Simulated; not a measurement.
# AgHg2W, r2SCAN: a self-consistent calculation at fixed positions

Program: an electronic-structure code (development build), plane waves with its own PAW datasets. The cell is a known structure type with other elements put in, then strained and with its atoms displaced. It was generated, and needn't be a real material.

## Input

Lengths are in Å, energies in eV and positions fractional. Keys for the starting density, mixing and convergence are left out.

```yaml
crystal:
  lattice:
    - [4.186884, 0.009314, -0.008204]
    - [0.009314, 4.188428, -0.012911]
    - [-0.008026, -0.012631, 4.101925]
  atoms:
    - { symbol: Ag, position: [0.060709, 0.026269, 0.10048] }
    - { symbol: Hg, position: [0.035082, 0.546977, 0.513501] }
    - { symbol: Hg, position: [0.480682, 0.933309, 0.513102] }
    - { symbol: W, position: [0.492376, 0.463642, 0.020726] }
kpoints:
  mp_grid: { grid: [4, 4, 5], shift: [0.5, 0.0, 0.0] }
magnetization:
  spin_polarized: false
scf:
  occupations: { method: fermi_dirac }
  lower_state_search: "off"
hamiltonian:
  pseudopotentials: { kind: paw }
  xc: r2scan
basis:
  ecutwfc: 500
```

## Result

- Free energy: -45652.0273 eV per cell, -11413.0068 eV per atom (its zero depends on the PAW datasets)
- Energy extrapolated to zero smearing: -45651.9982 eV per cell
- Valence electrons: 73
- k-points at the start of the run: 40
- Spin: not polarised

Electrons near each atom are the smooth valence density's integral over a sphere (radii in Å: Ag 1.40, Hg 1.40, W 1.40). The spheres may overlap, only waves up to 11 Å⁻¹ are summed, and the values aren't ionic charges.

| Atom | Electrons |
|---|---|
| Ag 1 | 18.42 |
| Hg 2 | 18.95 |
| Hg 3 | 19.00 |
| W 4 | 12.20 |

Long-wave Fourier components of the smooth valence density, as its integral over the cell times exp(-iG·r), in electrons:

| h k l | d, Å | Re | Im |
|---|---|---|---|
| 0 1 0 | 4.188 | 4.76 | 6.05 |
| 1 0 0 | 4.187 | 4.03 | -11.4 |
| 0 0 1 | 4.102 | -8.72 | -7.60 |
| 1 1 0 | 2.968 | -3.83 | -4.82 |
| 1 -1 0 | 2.954 | -4.91 | -1.24 |
| 0 1 -1 | 2.940 | 5.71 | -5.37 |
| 1 0 -1 | 2.936 | 4.96 | 5.92 |
| 1 0 1 | 2.924 | 0.08 | -5.82 |
| 0 1 1 | 2.922 | 1.47 | -18.1 |
| 1 1 -1 | 2.413 | 32.6 | 4.70 |
| 1 -1 1 | 2.399 | 31.2 | -13.2 |
| 1 1 1 | 2.396 | 26.3 | -10.0 |
| 1 -1 -1 | 2.396 | 34.4 | 3.40 |
| 0 2 0 | 2.094 | 24.6 | 0.52 |

This state isn't known to be the ground state.
